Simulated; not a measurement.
# N15Be8Si8, LDA: a self-consistent calculation at fixed positions

Program: an electronic-structure code (development build), plane waves with its own PAW datasets. The cell is a crystal's, with a point defect. It was generated, and needn't be a real material.

## Input

Lengths are in Å, energies in eV and positions fractional. Keys for the starting density, mixing and convergence are left out.

```yaml
crystal:
  lattice:
    - [4.98932, 0.098563, 0.044643]
    - [0.113812, 5.652664, -0.058405]
    - [0.083851, -0.095, 10.052677]
  atoms:
    - { symbol: "N", position: [0.087504, 0.13471, 0.687568] }
    - { symbol: "N", position: [0.911426, 0.851001, 0.447291] }
    - { symbol: "N", position: [0.926454, 0.860453, 0.946915] }
    - { symbol: "N", position: [0.396807, 0.638721, 0.435214] }
    - { symbol: "N", position: [0.41968, 0.64211, 0.946691] }
    - { symbol: "N", position: [0.581506, 0.368865, 0.175208] }
    - { symbol: "N", position: [0.59524, 0.379407, 0.675709] }
    - { symbol: Be, position: [0.073611, 0.590767, 0.012614] }
    - { symbol: Be, position: [0.07304, 0.629893, 0.488671] }
    - { symbol: Be, position: [0.922692, 0.357071, 0.250751] }
    - { symbol: Be, position: [0.921732, 0.374087, 0.748578] }
    - { symbol: Be, position: [0.411309, 0.106574, 0.254652] }
    - { symbol: Be, position: [0.384404, 0.121415, 0.74084] }
    - { symbol: Be, position: [0.579493, 0.863604, 0.009274] }
    - { symbol: Be, position: [0.58387, 0.881266, 0.494067] }
    - { symbol: "N", position: [0.094107, 0.63636, 0.196268] }
    - { symbol: "N", position: [0.054342, 0.638487, 0.69821] }
    - { symbol: "N", position: [0.921661, 0.359439, 0.434712] }
    - { symbol: "N", position: [0.93607, 0.381052, 0.930767] }
    - { symbol: "N", position: [0.422907, 0.094345, 0.427341] }
    - { symbol: "N", position: [0.428728, 0.124623, 0.94009] }
    - { symbol: "N", position: [0.57574, 0.855713, 0.192491] }
    - { symbol: "N", position: [0.596691, 0.882404, 0.689788] }
    - { symbol: Si, position: [0.084618, 0.118375, 0.001223] }
    - { symbol: Si, position: [0.052714, 0.114939, 0.489954] }
    - { symbol: Si, position: [0.915347, 0.849105, 0.245348] }
    - { symbol: Si, position: [0.896758, 0.880465, 0.761557] }
    - { symbol: Si, position: [0.425609, 0.61544, 0.250313] }
    - { symbol: Si, position: [0.403278, 0.633248, 0.756687] }
    - { symbol: Si, position: [0.59578, 0.361349, 0.001391] }
    - { symbol: Si, position: [0.575519, 0.377647, 0.493397] }
kpoints:
  mp_grid: { grid: [4, 3, 2], shift: [0.0, 0.5, 0.0] }
magnetization:
  spin_polarized: false
scf:
  occupations: { method: methfessel_paxton, width: 0.0153 }
  lower_state_search: "off"
hamiltonian:
  pseudopotentials: { kind: paw }
  xc: lda
basis:
  ecutwfc: 420
```

## Result

- Free energy: -11213.6966 eV per cell, -361.7321 eV per atom (its zero depends on the PAW datasets)
- Energy extrapolated to zero smearing: -11213.6966 eV per cell
- Valence electrons: 123
- k-points at the start of the run: 14
- Spin: not polarised

Electrons near each atom are the smooth valence density's integral over a sphere (radii in Å: N 1.02, Be 1.31, Si 1.40). The spheres may overlap, only waves up to 11 Å⁻¹ are summed, and the values aren't ionic charges.

| Atom | Electrons |
|---|---|
| N 1 | 5.12 |
| N 2 | 5.24 |
| N 3 | 5.11 |
| N 4 | 5.14 |
| N 5 | 5.08 |
| N 6 | 5.19 |
| N 7 | 5.04 |
| Be 8 | 3.26 |
| Be 9 | 3.61 |
| Be 10 | 2.25 |
| Be 11 | 3.43 |
| Be 12 | 2.71 |
| Be 13 | 3.22 |
| Be 14 | 3.35 |
| Be 15 | 3.59 |
| N 16 | 5.36 |
| N 17 | 5.18 |
| N 18 | 5.26 |
| N 19 | 5.18 |
| N 20 | 5.11 |
| N 21 | 5.15 |
| N 22 | 5.26 |
| N 23 | 5.18 |
| Si 24 | 4.68 |
| Si 25 | 5.22 |
| Si 26 | 5.10 |
| Si 27 | 5.46 |
| Si 28 | 5.62 |
| Si 29 | 4.50 |
| Si 30 | 5.24 |
| Si 31 | 4.77 |

Long-wave Fourier components of the smooth valence density, as its integral over the cell times exp(-iG·r), in electrons:

| h k l | d, Å | Re | Im |
|---|---|---|---|
| 0 0 1 | 10.050 | -1.28 | 3.17 |
| 0 1 0 | 5.649 | -2.25 | 5.74 |
| 0 0 2 | 5.025 | 3.41 | 3.49 |
| 1 0 0 | 4.986 | -2.58 | 2.74 |
| 0 1 -1 | 4.967 | -5.69 | -1.91 |
| 0 1 1 | 4.882 | 1.67 | 3.74 |
| 1 0 1 | 4.498 | -1.59 | 4.75 |
| 1 0 -1 | 4.435 | -2.06 | -4.98 |
| 1 1 0 | 3.815 | 1.12 | 3.02 |
| 0 1 -2 | 3.793 | 1.35 | -8.27 |
| 0 1 2 | 3.717 | 3.04 | -3.43 |
| 1 -1 0 | 3.666 | -2.25 | -1.06 |
| 1 0 2 | 3.571 | 4.58 | 2.18 |
| 1 1 -1 | 3.566 | -3.41 | 2.26 |

This state isn't known to be the ground state.
